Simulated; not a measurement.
# Ba2Zn2S2O2, PBE: a self-consistent calculation at fixed positions

Program: an electronic-structure code (development build), plane waves with its own PAW datasets. The cell is strained, with displaced atoms. It was generated, and needn't be a real material.

## Input

Lengths are in Å, energies in eV and positions fractional. Keys for the starting density, mixing and convergence are left out.

```yaml
crystal:
  lattice:
    - [3.982054, -0.112772, 0.021018]
    - [2.173967, -6.124338, -0.110793]
    - [-0.032453, -0.115459, -6.293668]
  atoms:
    - { symbol: Ba, position: [0.398295, 0.216741, 0.749537] }
    - { symbol: Ba, position: [0.601277, 0.791213, 0.243413] }
    - { symbol: Zn, position: [0.104138, 0.804247, 0.754657] }
    - { symbol: Zn, position: [0.907668, 0.199788, 0.24909] }
    - { symbol: S, position: [0.686211, 0.609726, 0.747981] }
    - { symbol: S, position: [0.305207, 0.386471, 0.253638] }
    - { symbol: O, position: [0.992801, 0.998128, 0.007545] }
    - { symbol: O, position: [0.997694, 0.001672, 0.503065] }
kpoints:
  mp_grid: { grid: [5, 3, 3], shift: [0.5, 0.5, 0.5] }
magnetization:
  spin_polarized: false
scf:
  occupations: { method: cold, width: 0.0115 }
  lower_state_search: "off"
hamiltonian:
  pseudopotentials: { kind: paw }
  xc: pbe
basis:
  ecutwfc: 420
```

## Result

- Free energy: -21485.1636 eV per cell, -2685.6455 eV per atom (its zero depends on the PAW datasets)
- Energy extrapolated to zero smearing: -21485.1636 eV per cell
- Valence electrons: 68
- k-points at the start of the run: 23
- Spin: not polarised

Electrons near each atom are the smooth valence density's integral over a sphere (radii in Å: Ba 1.40, Zn 1.40, S 1.32, O 0.95). The spheres may overlap, only waves up to 11 Å⁻¹ are summed, and the values aren't ionic charges.

| Atom | Electrons |
|---|---|
| Ba 1 | 7.41 |
| Ba 2 | 7.41 |
| Zn 3 | 11.74 |
| Zn 4 | 11.75 |
| S 5 | 5.46 |
| S 6 | 5.45 |
| O 7 | 5.66 |
| O 8 | 5.66 |

Long-wave Fourier components of the smooth valence density, as the integral over the cell of the density times exp(-iG·r), in electrons:

| h k l | d, Å | Re | Im |
|---|---|---|---|
| 0 0 1 | 6.290 | 0.47 | -0.16 |
| 0 1 0 | 6.057 | 14.1 | -0.26 |
| 0 1 1 | 4.450 | -12.6 | 0.35 |
| 0 1 -1 | 4.281 | 13.2 | 0.86 |
| 1 1 0 | 3.846 | 15.5 | -0.36 |
| 1 0 0 | 3.714 | 15.0 | -0.34 |
| 1 1 1 | 3.282 | -9.34 | 0.96 |
| 1 1 -1 | 3.280 | 9.65 | -0.52 |
| 1 0 -1 | 3.231 | -8.91 | 0.82 |
| 1 0 1 | 3.166 | 9.15 | -0.51 |
| 0 0 2 | 3.145 | -21.0 | -0.49 |
| 0 2 0 | 3.029 | -9.58 | 0.68 |
| 1 2 0 | 2.920 | 11.4 | 0.67 |
| 0 1 2 | 2.837 | 5.51 | -0.40 |

This state isn't known to be the ground state.
